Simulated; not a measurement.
# O2SH2, a composed functional: a self-consistent calculation at fixed positions

Program: an electronic-structure code (development build), plane waves with its own PAW datasets. The system is an isolated atom, molecule or cluster in a periodic box.

## Input

Lengths are in Å, energies in eV and positions fractional. Keys for the starting density, mixing and convergence are left out.

```yaml
crystal:
  lattice:
    - [12.766733, 0.0, 0.0]
    - [0.0, 12.273887, 0.0]
    - [0.0, 0.0, 11.239419]
  atoms:
    - { symbol: O, position: [0.461496379, 0.563664074, 0.55527674] }
    - { symbol: O, position: [0.477262598, 0.511464159, 0.452766867] }
    - { symbol: S, position: [0.607046954, 0.483271067, 0.44472326] }
    - { symbol: H, position: [0.391519992, 0.592758921, 0.552086828] }
    - { symbol: H, position: [0.608480008, 0.407241079, 0.532039854] }
kpoints:
  mp_grid: { grid: [1, 1, 1], shift: [0.0, 0.0, 0.0] }
magnetization:
  spin_polarized: false
scf:
  occupations: { method: cold, width: 0.0218 }
  lower_state_search: "off"
hamiltonian:
  pseudopotentials: { kind: paw }
  xc: { exchange: r2scan, correlation: pbe }
basis:
  ecutwfc: 500
```

## Result

- Free energy: -2069.8455 eV per cell, -413.9691 eV per atom (its zero depends on the PAW datasets)
- Energy extrapolated to zero smearing: -2069.8455 eV per cell
- Valence electrons: 20
- k-points at the start of the run: 1
- Spin: not polarised

Electrons near each atom are the smooth valence density's integral over a sphere (radii in Å: O 0.95, S 1.32, H 0.66). The spheres may overlap, only waves up to 11 Å⁻¹ are summed, and the values aren't ionic charges.

| Atom | Electrons |
|---|---|
| O 1 | 6.07 |
| O 2 | 5.95 |
| S 3 | 5.78 |
| H 4 | 1.07 |
| H 5 | 0.77 |

Long-wave Fourier components of the smooth valence density, as its integral over the cell times exp(-iG·r), in electrons:

| h k l | d, Å | Re | Im |
|---|---|---|---|
| 1 0 0 | 12.767 | -17.6 | 1.39 |
| 0 1 0 | 12.274 | -18.6 | 2.12 |
| 0 0 1 | 11.239 | -18.2 | -1.20 |
| 1 1 0 | 8.848 | 17.8 | -3.47 |
| 1 -1 0 | 8.848 | 14.9 | 0.83 |
| 1 0 1 | 8.436 | 17.5 | -0.31 |
| 1 0 -1 | 8.436 | 14.6 | -2.00 |
| 0 1 1 | 8.289 | 16.0 | -0.65 |
| 0 1 -1 | 8.289 | 17.9 | -3.27 |
| 1 1 1 | 6.952 | -16.7 | 2.27 |
| 1 1 -1 | 6.952 | -15.8 | 3.91 |
| 1 -1 1 | 6.952 | -15.8 | -2.01 |
| 1 -1 -1 | 6.952 | -11.5 | 0.22 |
| 2 0 0 | 6.383 | 11.9 | -0.76 |

This state isn't known to be the ground state.
